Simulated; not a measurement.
# Cd2P2S5, a composed functional: a self-consistent calculation at fixed positions

Program: an electronic-structure code (development build), plane waves with its own PAW datasets. The cell is a crystal's, with a point defect. It was generated, and needn't be a real material.

## Input

Lengths are in Å, energies in eV and positions fractional. Keys for the starting density, mixing and convergence are left out.

```yaml
crystal:
  lattice:
    - [3.148367, 5.449465, 0.02851]
    - [-3.121791, 5.434122, -0.004128]
    - [-3.096582, 1.82095, 6.591477]
  atoms:
    - { symbol: Cd, position: [0.344082, 0.306778, 0.010115] }
    - { symbol: Cd, position: [0.639026, 0.736701, 0.017831] }
    - { symbol: P, position: [0.055314, 0.893774, 0.178457] }
    - { symbol: P, position: [0.972229, 0.105419, 0.876601] }
    - { symbol: S, position: [0.777098, 0.159302, 0.247039] }
    - { symbol: S, position: [0.087652, 0.527049, 0.261407] }
    - { symbol: S, position: [0.413016, 0.838365, 0.2916] }
    - { symbol: S, position: [0.244753, 0.881313, 0.749752] }
    - { symbol: S, position: [0.895048, 0.503213, 0.7257] }
kpoints:
  mp_grid: { grid: [4, 4, 3], shift: [0.0, 0.0, 0.0] }
magnetization:
  spin_polarized: false
scf:
  occupations: { method: fermi_dirac, width: 0.1039 }
  lower_state_search: "off"
hamiltonian:
  pseudopotentials: { kind: paw }
  xc: { exchange: rpw86, correlation: lyp }
basis:
  ecutwfc: 420
```

## Result

- Free energy: -22725.1474 eV per cell, -2525.0164 eV per atom (its zero depends on the PAW datasets)
- Energy extrapolated to zero smearing: -22725.1461 eV per cell
- Valence electrons: 80
- k-points at the start of the run: 26
- Spin: not polarised

Electrons near each atom are the smooth valence density's integral over a sphere (radii in Å: Cd 1.40, P 1.39, S 1.32). The spheres may overlap, only waves up to 11 Å⁻¹ are summed, and the values aren't ionic charges.

| Atom | Electrons |
|---|---|
| Cd 1 | 18.59 |
| Cd 2 | 18.62 |
| P 3 | 5.67 |
| P 4 | 5.25 |
| S 5 | 5.50 |
| S 6 | 5.44 |
| S 7 | 5.30 |
| S 8 | 5.30 |
| S 9 | 5.33 |

Long-wave Fourier components of the smooth valence density, as its integral over the cell times exp(-iG·r), in electrons:

| h k l | d, Å | Re | Im |
|---|---|---|---|
| 0 0 1 | 6.603 | 38.1 | -8.76 |
| 1 0 0 | 5.265 | -9.36 | -3.66 |
| 1 1 0 | 5.241 | -15.6 | -4.45 |
| 0 1 1 | 5.220 | -2.04 | -2.20 |
| 1 1 1 | 4.778 | -9.75 | 2.70 |
| 0 1 0 | 4.769 | -2.92 | 4.70 |
| 1 0 -1 | 4.749 | -16.9 | -4.75 |
| 1 0 1 | 3.684 | -14.4 | 2.76 |
| 1 1 -1 | 3.655 | -21.9 | 1.89 |
| 0 1 2 | 3.644 | -4.32 | -0.19 |
| 0 0 2 | 3.302 | 12.3 | -3.58 |
| 1 1 2 | 3.210 | -17.8 | 8.35 |
| 0 1 -1 | 3.209 | -5.02 | 0.63 |
| 1 0 -2 | 3.187 | -22.1 | -1.45 |

This state isn't known to be the ground state.
